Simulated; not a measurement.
# PtRb2Cl6, PBE with spin-orbit coupling: a self-consistent calculation at fixed positions

Program: an electronic-structure code (development build), plane waves with its own PAW datasets. The cell is strained, with displaced atoms. It was generated, and needn't be a real material.

## Input

Lengths are in Å, energies in eV and positions fractional. Keys for the starting density, mixing and convergence are left out.

```yaml
crystal:
  lattice:
    - [-0.074687, 5.084591, 5.135271]
    - [4.997426, -0.014277, 5.074861]
    - [5.058221, 5.084978, -0.075073]
  atoms:
    - { symbol: Pt, position: [0.973181, 0.049689, 0.961562] }
    - { symbol: Rb, position: [0.194943, 0.297819, 0.242042] }
    - { symbol: Rb, position: [0.781353, 0.76299, 0.73798] }
    - { symbol: Cl, position: [0.748615, 0.241602, 0.253536] }
    - { symbol: Cl, position: [0.249894, 0.758504, 0.249781] }
    - { symbol: Cl, position: [0.223376, 0.790674, 0.778208] }
    - { symbol: Cl, position: [0.785858, 0.213151, 0.769622] }
    - { symbol: Cl, position: [0.263089, 0.18428, 0.780992] }
    - { symbol: Cl, position: [0.756577, 0.772405, 0.240523] }
kpoints:
  mp_grid: { grid: [3, 3, 3], shift: [0.5, 0.0, 0.0] }
magnetization:
  noncollinear: true
  spin_orbit: true
scf:
  occupations: { method: fermi_dirac, width: 0.1311 }
hamiltonian:
  pseudopotentials: { kind: paw_fr }
  xc: pbe
basis:
  ecutwfc: 420
```

## Result

- Free energy: -25578.5130 eV per cell, -2842.0570 eV per atom (its zero depends on the PAW datasets)
- Energy extrapolated to zero smearing: -25578.5006 eV per cell
- Valence electrons: 78
- k-points at the start of the run: 14
- Spin: spinor wavefunctions, with every site's spin moment under 0.01 μB

Electrons near each atom are the smooth valence density's integral over a sphere (radii in Å: Pt 1.40, Rb 1.40, Cl 1.28). The spheres may overlap, only waves up to 11 Å⁻¹ are summed, and the values aren't ionic charges.

| Atom | Electrons |
|---|---|
| Pt 1 | 17.40 |
| Rb 2 | 7.44 |
| Rb 3 | 7.44 |
| Cl 4 | 6.16 |
| Cl 5 | 6.12 |
| Cl 6 | 6.26 |
| Cl 7 | 6.77 |
| Cl 8 | 6.25 |
| Cl 9 | 6.14 |

Long-wave Fourier components of the smooth valence density, as its integral over the cell times exp(-iG·r), in electrons:

| h k l | d, Å | Re | Im |
|---|---|---|---|
| 0 0 1 | 5.940 | 17.9 | 3.14 |
| 1 0 0 | 5.940 | 21.0 | 2.73 |
| 0 1 0 | 5.847 | 19.8 | -3.82 |
| 1 1 1 | 5.825 | 16.8 | 1.24 |
| 1 1 0 | 5.141 | 13.2 | -1.81 |
| 1 0 1 | 5.092 | 12.0 | 4.52 |
| 0 1 1 | 5.064 | 13.1 | 3.83 |
| 1 0 -1 | 3.657 | 13.7 | -2.92 |
| 0 1 -1 | 3.623 | 12.6 | -12.0 |
| 2 1 1 | 3.613 | 12.6 | 5.45 |
| 1 -1 0 | 3.596 | 11.5 | 6.69 |
| 1 1 2 | 3.586 | 13.3 | 6.74 |
| 1 2 1 | 3.561 | 14.3 | -4.37 |
| 1 1 -1 | 3.118 | 9.66 | -4.83 |

This state isn't known to be the ground state.
